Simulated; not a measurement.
# Cd2Rh4O8, BLYP: a self-consistent calculation at fixed positions

Program: an electronic-structure code (development build), plane waves with its own PAW datasets. The cell is strained, with displaced atoms. It was generated, and needn't be a real material.

## Input

Lengths are in Å, energies in eV and positions fractional. Keys for the starting density, mixing and convergence are left out.

```yaml
crystal:
  lattice:
    - [0.034714, 4.232934, 4.573715]
    - [4.586021, -0.077158, 4.685586]
    - [4.493847, 4.252631, 0.015016]
  atoms:
    - { symbol: Cd, position: [0.981362, 0.040691, 0.965158] }
    - { symbol: Cd, position: [0.235884, 0.249309, 0.229503] }
    - { symbol: Rh, position: [0.639949, 0.5856, 0.665092] }
    - { symbol: Rh, position: [0.103088, 0.637996, 0.673778] }
    - { symbol: Rh, position: [0.668944, 0.608304, 0.124744] }
    - { symbol: Rh, position: [0.624812, 0.138185, 0.622567] }
    - { symbol: O, position: [0.385695, 0.368594, 0.39707] }
    - { symbol: O, position: [0.428559, 0.837418, 0.834501] }
    - { symbol: O, position: [0.417953, 0.390701, 0.804753] }
    - { symbol: O, position: [0.904932, 0.409369, 0.82322] }
    - { symbol: O, position: [0.796996, 0.409788, 0.368859] }
    - { symbol: O, position: [0.83276, 0.869737, 0.892783] }
    - { symbol: O, position: [0.370185, 0.879805, 0.421562] }
    - { symbol: O, position: [0.844878, 0.85898, 0.478156] }
kpoints:
  mp_grid: { grid: [4, 4, 4], shift: [0.5, 0.0, 0.0] }
magnetization:
  spin_polarized: false
scf:
  occupations: { method: fermi_dirac }
  lower_state_search: "off"
hamiltonian:
  pseudopotentials: { kind: paw }
  xc: blyp
basis:
  ecutwfc: 420
```

## Result

- Free energy: -46749.5092 eV per cell, -3339.2507 eV per atom (its zero depends on the PAW datasets)
- Energy extrapolated to zero smearing: -46749.4254 eV per cell
- Valence electrons: 156
- k-points at the start of the run: 32
- Spin: not polarised

Electrons near each atom are the smooth valence density's integral over a sphere (radii in Å: Cd 1.40, Rh 1.40, O 0.95). The spheres may overlap, only waves up to 11 Å⁻¹ are summed, and the values aren't ionic charges.

| Atom | Electrons |
|---|---|
| Cd 1 | 18.87 |
| Cd 2 | 18.89 |
| Rh 3 | 16.77 |
| Rh 4 | 16.50 |
| Rh 5 | 16.99 |
| Rh 6 | 16.62 |
| O 7 | 5.56 |
| O 8 | 5.62 |
| O 9 | 5.76 |
| O 10 | 5.80 |
| O 11 | 5.94 |
| O 12 | 5.72 |
| O 13 | 5.58 |
| O 14 | 5.66 |

Long-wave Fourier components of the smooth valence density, as its integral over the cell times exp(-iG·r), in electrons:

| h k l | d, Å | Re | Im |
|---|---|---|---|
| 0 1 0 | 5.266 | -9.72 | -1.85 |
| 1 1 1 | 5.143 | -12.8 | -0.62 |
| 0 0 1 | 5.128 | -2.10 | 18.8 |
| 1 0 0 | 5.099 | -1.98 | 14.4 |
| 1 1 0 | 4.620 | -2.22 | -3.66 |
| 0 1 1 | 4.521 | -8.30 | -1.26 |
| 1 0 1 | 4.280 | 2.68 | 2.96 |
| 1 2 1 | 3.277 | 27.4 | -0.40 |
| 1 0 -1 | 3.188 | 31.8 | -0.73 |
| 0 1 -1 | 3.174 | 26.8 | 0.28 |
| 1 -1 0 | 3.128 | 27.0 | -5.58 |
| 2 1 1 | 3.107 | 27.1 | -2.61 |
| 1 1 2 | 3.089 | 26.4 | 12.6 |
| 1 2 0 | 2.802 | 21.9 | 20.6 |

This state isn't known to be the ground state.
